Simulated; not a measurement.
# F8Li4Cs4, PBE: a self-consistent calculation at fixed positions

Program: an electronic-structure code (development build), plane waves with its own PAW datasets. The cell is a known structure type with other elements put in, at an estimated volume, with no exact symmetry. It was generated, and needn't be a real material.

## Input

Lengths are in Å, energies in eV and positions fractional. Keys for the starting density, mixing and convergence are left out.

```yaml
crystal:
  lattice:
    - [5.96542981, -0.22123189, -0.08334024]
    - [3.19695267, -5.62778414, -0.18489323]
    - [0.22820232, -0.20553607, -7.93691726]
  atoms:
    - { symbol: F, position: [0.656607, 0.679266, 0.745543] }
    - { symbol: F, position: [0.347398, 0.330604, 0.244709] }
    - { symbol: Li, position: [0.453756, 0.585714, 0.641126] }
    - { symbol: Li, position: [0.961814, 0.580315, 0.861277] }
    - { symbol: Li, position: [0.538874, 0.41437, 0.362917] }
    - { symbol: Li, position: [0.03642, 0.429744, 0.139026] }
    - { symbol: Cs, position: [0.660226, 0.182565, 0.922843] }
    - { symbol: Cs, position: [0.168093, 0.176411, 0.571544] }
    - { symbol: Cs, position: [0.346673, 0.819837, 0.068857] }
    - { symbol: Cs, position: [0.847106, 0.819801, 0.419904] }
    - { symbol: F, position: [0.157696, 0.70238, 0.749155] }
    - { symbol: F, position: [0.845302, 0.306528, 0.246997] }
    - { symbol: F, position: [0.591619, 0.297243, 0.575476] }
    - { symbol: F, position: [0.114937, 0.290644, 0.925053] }
    - { symbol: F, position: [0.407063, 0.703321, 0.4211] }
    - { symbol: F, position: [0.892085, 0.699705, 0.076371] }
kpoints:
  mp_grid: { grid: [4, 3, 3], shift: [0.5, 0.5, 0.5] }
magnetization:
  spin_polarized: false
scf:
  occupations: { method: fermi_dirac }
hamiltonian:
  pseudopotentials: { kind: paw }
  xc: pbe
basis:
  ecutwfc: 420
```

## Result

- Free energy: -29990.0341 eV per cell, -1874.3771 eV per atom (its zero depends on the PAW datasets)
- Energy extrapolated to zero smearing: -29990.0341 eV per cell
- Valence electrons: 104
- k-points at the start of the run: 18
- Spin: not polarised

Electrons near each atom are the smooth valence density's integral over a sphere (radii in Å: F 0.96, Li 1.40, Cs 1.40). The spheres may overlap, only waves up to 11 Å⁻¹ are summed, and the values aren't ionic charges.

| Atom | Electrons |
|---|---|
| F 1 | 6.71 |
| F 2 | 6.72 |
| Li 3 | 5.19 |
| Li 4 | 4.92 |
| Li 5 | 5.23 |
| Li 6 | 5.58 |
| Cs 7 | 6.72 |
| Cs 8 | 6.72 |
| Cs 9 | 6.73 |
| Cs 10 | 6.72 |
| F 11 | 6.72 |
| F 12 | 6.71 |
| F 13 | 6.76 |
| F 14 | 6.75 |
| F 15 | 6.75 |
| F 16 | 6.78 |

Long-wave Fourier components of the smooth valence density, as its integral over the cell times exp(-iG·r), in electrons:

| h k l | d, Å | Re | Im |
|---|---|---|---|
| 0 0 1 | 7.926 | 0.32 | -0.17 |
| 0 1 0 | 5.500 | -15.9 | 0.36 |
| 1 1 0 | 5.402 | 0.86 | 0.16 |
| 1 0 0 | 5.077 | -1.27 | -0.48 |
| 0 1 1 | 4.628 | -7.08 | 0.65 |
| 1 1 1 | 4.595 | -13.1 | -0.10 |
| 0 1 -1 | 4.417 | 6.89 | -1.27 |
| 1 1 -1 | 4.343 | -14.7 | -0.40 |
| 1 0 1 | 4.297 | 14.7 | -0.38 |
| 1 0 -1 | 4.254 | 13.0 | 0.39 |
| 0 0 2 | 3.963 | -1.16 | -0.39 |
| 0 1 2 | 3.294 | 9.95 | 0.16 |
| 1 1 2 | 3.292 | -2.38 | 0.30 |
| 1 2 0 | 3.230 | 1.96 | -0.58 |

This state isn't known to be the ground state.
